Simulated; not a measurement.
# La2Nb2, r2SCAN: a self-consistent calculation at fixed positions

Program: an electronic-structure code (development build), plane waves with its own PAW datasets. The cell is a known structure type with other elements put in, at an estimated volume. It was generated, and needn't be a real material.

## Input

Lengths are in Å, energies in eV and positions fractional. Keys for the starting density, mixing and convergence are left out.

```yaml
crystal:
  lattice:
    - [0.0, 3.79621793, 0.0]
    - [3.79621793, 0.0, 0.0]
    - [1.89810947, 1.89810947, -6.42289773]
  atoms:
    - { symbol: La, position: [0.416, 0.416, 0.168] }
    - { symbol: La, position: [0.166, 0.666, 0.668] }
    - { symbol: Nb, position: [0.0, 0.0, 0.0] }
    - { symbol: Nb, position: [0.75, 0.25, 0.5] }
kpoints:
  mp_grid: { grid: [5, 5, 3], shift: [0.0, 0.0, 0.5] }
magnetization:
  spin_polarized: false
scf:
  occupations: { method: fermi_dirac }
  lower_state_search: "off"
hamiltonian:
  pseudopotentials: { kind: paw }
  xc: r2scan
basis:
  ecutwfc: 500
```

## Result

- Free energy: -21651.5789 eV per cell, -5412.8947 eV per atom (its zero depends on the PAW datasets)
- Energy extrapolated to zero smearing: -21651.4773 eV per cell
- Valence electrons: 48
- k-points at the start of the run: 24
- Spin: not polarised

Electrons near each atom are the smooth valence density's integral over a sphere (radii in Å: La 1.40, Nb 1.40). The spheres may overlap, only waves up to 11 Å⁻¹ are summed, and the values aren't ionic charges.

| Atom | Electrons |
|---|---|
| La 1 | 8.69 |
| La 2 | 8.69 |
| Nb 3 | 11.52 |
| Nb 4 | 11.52 |

Long-wave Fourier components of the smooth valence density, as its integral over the cell times exp(-iG·r), in electrons:

| h k l | d, Å | Re | Im |
|---|---|---|---|
| 0 1 0 | 3.641 | 0.85 | -6.29 |
| 0 1 1 | 3.641 | 0.84 | 6.29 |
| 1 0 0 | 3.641 | 6.29 | 0.85 |
| 1 0 1 | 3.641 | 6.29 | -0.84 |
| 0 0 2 | 3.211 | 10.1 | -7.73 |
| 0 1 2 | 2.841 | 9.99 | -2.78 |
| 0 1 -1 | 2.841 | 9.99 | 2.78 |
| 1 0 2 | 2.841 | 2.78 | 9.99 |
| 1 0 -1 | 2.841 | 2.78 | -9.99 |
| 1 1 0 | 2.477 | 13.1 | 4.67 |
| 1 1 2 | 2.477 | 13.1 | -4.66 |
| 1 -1 1 | 2.477 | 13.1 | -4.66 |
| 1 -1 -1 | 2.477 | 13.1 | 4.66 |
| 0 1 3 | 2.128 | 4.83 | 6.56 |

This state isn't known to be the ground state.
